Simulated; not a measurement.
# Au2Ca2, a composed functional: a self-consistent calculation at fixed positions

Program: an electronic-structure code (development build), plane waves with its own PAW datasets. The cell is a known structure type with other elements put in, then strained and with its atoms displaced. It was generated, and needn't be a real material.

## Input

Lengths are in Å, energies in eV and positions fractional. Keys for the starting density, mixing and convergence are left out.

```yaml
crystal:
  lattice:
    - [4.044482, 0.033898, 0.022301]
    - [1.974551, -5.579256, -0.04474]
    - [-0.025416, -0.045277, -4.661083]
  atoms:
    - { symbol: Au, position: [0.423526, 0.143514, 0.955441] }
    - { symbol: Au, position: [0.566807, 0.88765, 0.482222] }
    - { symbol: Ca, position: [0.152544, 0.676503, 0.997128] }
    - { symbol: Ca, position: [0.839678, 0.346666, 0.478951] }
kpoints:
  mp_grid: { grid: [5, 3, 4], shift: [0.5, 0.5, 0.5] }
magnetization:
  spin_polarized: false
scf:
  occupations: { method: fermi_dirac }
  lower_state_search: "off"
hamiltonian:
  pseudopotentials: { kind: paw }
  xc: { exchange: r2scan, correlation: pbesol }
basis:
  ecutwfc: 500
```

## Result

- Free energy: -30007.5574 eV per cell, -7501.8893 eV per atom (its zero depends on the PAW datasets)
- Energy extrapolated to zero smearing: -30007.5172 eV per cell
- Valence electrons: 58
- k-points at the start of the run: 30
- Spin: not polarised

Electrons near each atom are the smooth valence density's integral over a sphere (radii in Å: Au 1.40, Ca 1.40). The spheres may overlap, only waves up to 11 Å⁻¹ are summed, and the values aren't ionic charges.

| Atom | Electrons |
|---|---|
| Au 1 | 17.90 |
| Au 2 | 17.90 |
| Ca 3 | 8.37 |
| Ca 4 | 8.37 |

Long-wave Fourier components of the smooth valence density, as its integral over the cell times exp(-iG·r), in electrons:

| h k l | d, Å | Re | Im |
|---|---|---|---|
| 0 1 0 | 5.595 | 14.6 | -1.64 |
| 0 0 1 | 4.660 | -0.45 | 1.72 |
| 1 0 0 | 3.824 | -17.9 | -0.58 |
| 1 1 0 | 3.783 | -20.4 | 1.49 |
| 0 1 1 | 3.616 | 1.74 | -6.55 |
| 0 1 -1 | 3.547 | -4.52 | -9.62 |
| 1 0 -1 | 2.981 | -1.84 | -17.1 |
| 1 1 -1 | 2.942 | 3.81 | 19.5 |
| 1 1 1 | 2.932 | -1.05 | 15.7 |
| 1 0 1 | 2.932 | 3.58 | -20.8 |
| 0 2 0 | 2.797 | -6.09 | 0.94 |
| 1 -1 0 | 2.765 | -16.8 | -1.85 |
| 1 2 0 | 2.719 | -18.4 | 2.62 |
| 0 2 1 | 2.419 | -0.55 | -26.3 |

This state isn't known to be the ground state.
